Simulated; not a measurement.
# K2ScF6Na, B3LYP: a self-consistent calculation at fixed positions

Program: an electronic-structure code (development build), plane waves with its own PAW datasets. The cell is strained, with displaced atoms. It was generated, and needn't be a real material.

## Input

Lengths are in Å, energies in eV and positions fractional. Keys for the starting density, mixing and convergence are left out.

```yaml
crystal:
  lattice:
    - [0.001514, 4.262711, 4.230436]
    - [4.214211, 0.01948, 4.21247]
    - [4.236515, 4.267048, -0.002824]
  atoms:
    - { symbol: K, position: [0.25484, 0.257461, 0.243471] }
    - { symbol: K, position: [0.756325, 0.740463, 0.747069] }
    - { symbol: Sc, position: [0.996456, 0.005705, 0.991704] }
    - { symbol: F, position: [0.759278, 0.240837, 0.231525] }
    - { symbol: F, position: [0.213417, 0.788599, 0.22017] }
    - { symbol: F, position: [0.225531, 0.768023, 0.769795] }
    - { symbol: F, position: [0.762211, 0.223555, 0.789145] }
    - { symbol: F, position: [0.233342, 0.244071, 0.769568] }
    - { symbol: F, position: [0.768419, 0.766411, 0.2327] }
    - { symbol: Na, position: [0.494059, 0.505912, 0.501609] }
kpoints:
  mp_grid: { grid: [2, 2, 2], shift: [0, 0, 0] }
magnetization:
  spin_polarized: false
scf:
  occupations: { method: cold, width: 0.0277 }
hamiltonian:
  pseudopotentials: { kind: paw }
  xc: b3lyp
total_charge: -1
basis:
  ecutwfc: 420
```

## Result

The hybrid ran on the mesh above. Its free energy and density were then corrected to a 4×4×4 mesh, by adding the change that a BLYP run showed between the two meshes.

- Free energy: -11592.0830 eV per cell, -1159.2083 eV per atom (its zero depends on the PAW datasets)
- Valence electrons: 81
- k-points at the start of the run: 8
- Spin: not polarised

Electrons near each atom are the smooth valence density's integral over a sphere (radii in Å: K 1.40, Sc 1.40, F 0.96, Na 1.40). The spheres may overlap, only waves up to 11 Å⁻¹ are summed, and the values aren't ionic charges.

| Atom | Electrons |
|---|---|
| K 1 | 7.85 |
| K 2 | 7.85 |
| Sc 3 | 10.88 |
| F 4 | 6.78 |
| F 5 | 6.80 |
| F 6 | 6.79 |
| F 7 | 6.81 |
| F 8 | 6.78 |
| F 9 | 6.79 |
| Na 10 | 8.50 |

Long-wave Fourier components of the smooth valence density, as its integral over the cell times exp(-iG·r), in electrons:

| h k l | d, Å | Re | Im |
|---|---|---|---|
| 0 0 1 | 4.901 | 6.67 | 0.42 |
| 1 1 1 | 4.896 | 5.44 | 0.38 |
| 1 0 0 | 4.894 | 5.52 | 0.09 |
| 0 1 0 | 4.866 | 4.60 | -0.20 |
| 1 0 1 | 4.255 | 16.0 | 0.69 |
| 0 1 1 | 4.224 | 15.4 | -1.64 |
| 1 1 0 | 4.223 | 15.3 | 1.47 |
| 1 1 2 | 3.006 | 12.9 | 0.24 |
| 2 1 1 | 3.003 | 12.7 | 0.59 |
| 1 0 -1 | 2.994 | 12.3 | 0.07 |
| 0 1 -1 | 2.992 | 13.0 | -0.85 |
| 1 -1 0 | 2.990 | 12.8 | -1.27 |
| 1 2 1 | 2.979 | 12.1 | 0.45 |
| 2 1 2 | 2.568 | -4.36 | 0.27 |

This state isn't known to be the ground state.
